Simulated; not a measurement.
# Na5ReO6, PBE: a self-consistent calculation at fixed positions

Program: an electronic-structure code (development build), plane waves with its own PAW datasets. The cell is a slab in vacuum. It was generated, and needn't be a real material.

## Input

Lengths are in Å, energies in eV and positions fractional. Keys for the starting density, mixing and convergence are left out.

```yaml
crystal:
  lattice:
    - [5.24097, 0.0, 0.0]
    - [1.091219, 8.285551, 0.0]
    - [0.0, 0.0, 11.213532]
  atoms:
    - { symbol: Na, position: [0.615882, 0.909146, 0.043836] }
    - { symbol: Na, position: [0.172882, 0.758745, 0.147943] }
    - { symbol: Na, position: [0.658, 0.267225, 0.144598] }
    - { symbol: Na, position: [0.13593, 0.420613, 0.063124] }
    - { symbol: Na, position: [0.240224, 0.121043, 0.242619] }
    - { symbol: Re, position: [0.736867, 0.623121, 0.226832] }
    - { symbol: O, position: [0.47827, 0.535252, 0.156395] }
    - { symbol: O, position: [0.958049, 0.015924, 0.097694] }
    - { symbol: O, position: [0.311381, 0.134579, 0.040073] }
    - { symbol: O, position: [0.823191, 0.674149, 0.080013] }
    - { symbol: O, position: [0.550933, 0.829236, 0.24447] }
    - { symbol: O, position: [0.965114, 0.409594, 0.229278] }
kpoints:
  mp_grid: { grid: [4, 2, 1], shift: [0.0, 0.5, 0.0] }
magnetization:
  spin_polarized: false
scf:
  occupations: { method: fermi_dirac }
  lower_state_search: "off"
hamiltonian:
  pseudopotentials: { kind: paw }
  xc: pbe
basis:
  ecutwfc: 420
```

## Result

- Free energy: -21700.3774 eV per cell, -1808.3648 eV per atom (its zero depends on the PAW datasets)
- Energy extrapolated to zero smearing: -21700.2394 eV per cell
- Valence electrons: 96
- k-points at the start of the run: 4
- Spin: not polarised

Electrons near each atom are the smooth valence density's integral over a sphere (radii in Å: Na 1.40, Re 1.40, O 0.95). The spheres may overlap, only waves up to 11 Å⁻¹ are summed, and the values aren't ionic charges.

| Atom | Electrons |
|---|---|
| Na 1 | 8.51 |
| Na 2 | 8.50 |
| Na 3 | 8.35 |
| Na 4 | 8.45 |
| Na 5 | 8.27 |
| Re 6 | 14.59 |
| O 7 | 5.72 |
| O 8 | 5.39 |
| O 9 | 5.38 |
| O 10 | 5.76 |
| O 11 | 5.63 |
| O 12 | 5.60 |

Long-wave Fourier components of the smooth valence density, as its integral over the cell times exp(-iG·r), in electrons:

| h k l | d, Å | Re | Im |
|---|---|---|---|
| 0 0 1 | 11.213 | 49.6 | -66.7 |
| 0 1 0 | 8.286 | -4.87 | 7.56 |
| 0 1 1 | 6.664 | 8.61 | 9.84 |
| 0 1 -1 | 6.664 | -5.73 | -6.51 |
| 0 0 2 | 5.607 | -14.7 | -49.6 |
| 1 0 0 | 5.196 | -1.22 | 6.25 |
| 1 0 1 | 4.715 | 6.98 | 2.06 |
| 1 0 -1 | 4.715 | -5.81 | -0.07 |
| 1 1 0 | 4.686 | -20.7 | -13.0 |
| 0 1 2 | 4.644 | 14.2 | -0.45 |
| 0 1 -2 | 4.644 | 7.19 | -9.78 |
| 1 1 1 | 4.324 | -24.7 | 13.7 |
| 1 1 -1 | 4.324 | 5.55 | -5.49 |
| 1 -1 0 | 4.164 | 7.19 | -4.14 |

This state isn't known to be the ground state.
